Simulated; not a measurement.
# C4Y8, PBE: a self-consistent calculation at fixed positions

Program: an electronic-structure code (development build), plane waves with its own PAW datasets. The cell is disordered. It was generated, and needn't be a real material.

## Input

Lengths are in Å, energies in eV and positions fractional. Keys for the starting density, mixing and convergence are left out.

```yaml
crystal:
  lattice:
    - [7.265437, -1.39461, 0.4979]
    - [0.242441, 5.295393, 0.152558]
    - [-1.518625, -1.098539, 7.107235]
  atoms:
    - { symbol: C, position: [0.575586, 0.92891, 0.771364] }
    - { symbol: C, position: [0.517449, 0.201429, 0.646602] }
    - { symbol: C, position: [0.885477, 0.120415, 0.307356] }
    - { symbol: C, position: [0.629019, 0.912946, 0.197504] }
    - { symbol: "Y", position: [0.8162, 0.687431, 0.415329] }
    - { symbol: "Y", position: [0.86437, 0.242129, 0.649278] }
    - { symbol: "Y", position: [0.201608, 0.068981, 0.458963] }
    - { symbol: "Y", position: [0.328527, 0.033866, 0.058788] }
    - { symbol: "Y", position: [0.324675, 0.493563, 0.815279] }
    - { symbol: "Y", position: [0.730621, 0.298398, 0.040535] }
    - { symbol: "Y", position: [0.915939, 0.798789, 0.894102] }
    - { symbol: "Y", position: [0.149792, 0.521913, 0.20444] }
kpoints:
  mp_grid: { grid: [3, 4, 3], shift: [0.0, 0.0, 0.5] }
magnetization:
  spin_polarized: false
scf:
  occupations: { method: fermi_dirac }
  lower_state_search: "off"
hamiltonian:
  pseudopotentials: { kind: paw }
  xc: pbe
basis:
  ecutwfc: 420
```

## Result

- Free energy: -31782.2706 eV per cell, -2648.5226 eV per atom (its zero depends on the PAW datasets)
- Energy extrapolated to zero smearing: -31782.0592 eV per cell
- Valence electrons: 104
- k-points at the start of the run: 19
- Spin: not polarised

Electrons near each atom are the smooth valence density's integral over a sphere (radii in Å: C 1.06, Y 1.40). The spheres may overlap, only waves up to 11 Å⁻¹ are summed, and the values aren't ionic charges.

| Atom | Electrons |
|---|---|
| C 1 | 3.34 |
| C 2 | 3.42 |
| C 3 | 3.46 |
| C 4 | 3.33 |
| Y 5 | 8.98 |
| Y 6 | 9.07 |
| Y 7 | 9.02 |
| Y 8 | 9.07 |
| Y 9 | 8.90 |
| Y 10 | 9.06 |
| Y 11 | 8.95 |
| Y 12 | 9.04 |

Long-wave Fourier components of the smooth valence density, as its integral over the cell times exp(-iG·r), in electrons:

| h k l | d, Å | Re | Im |
|---|---|---|---|
| 1 0 0 | 7.278 | 10.0 | 3.68 |
| 0 0 1 | 7.225 | 7.11 | -0.29 |
| 1 0 -1 | 5.498 | -4.28 | 2.84 |
| 0 1 0 | 5.192 | 5.95 | -7.39 |
| 1 0 1 | 4.823 | -10.5 | -8.49 |
| 1 -1 0 | 4.582 | -3.77 | -3.29 |
| 0 1 -1 | 4.549 | -7.11 | 3.88 |
| 1 -1 1 | 3.958 | -12.8 | 2.69 |
| 0 1 1 | 3.947 | 0.61 | 0.66 |
| 1 1 0 | 3.943 | -5.48 | 5.41 |
| 1 -1 -1 | 3.786 | -5.94 | -3.45 |
| 1 1 -1 | 3.764 | 8.71 | 1.40 |
| 2 0 0 | 3.639 | -17.7 | 12.8 |
| 0 0 2 | 3.612 | 0.98 | 0.51 |

This state isn't known to be the ground state.
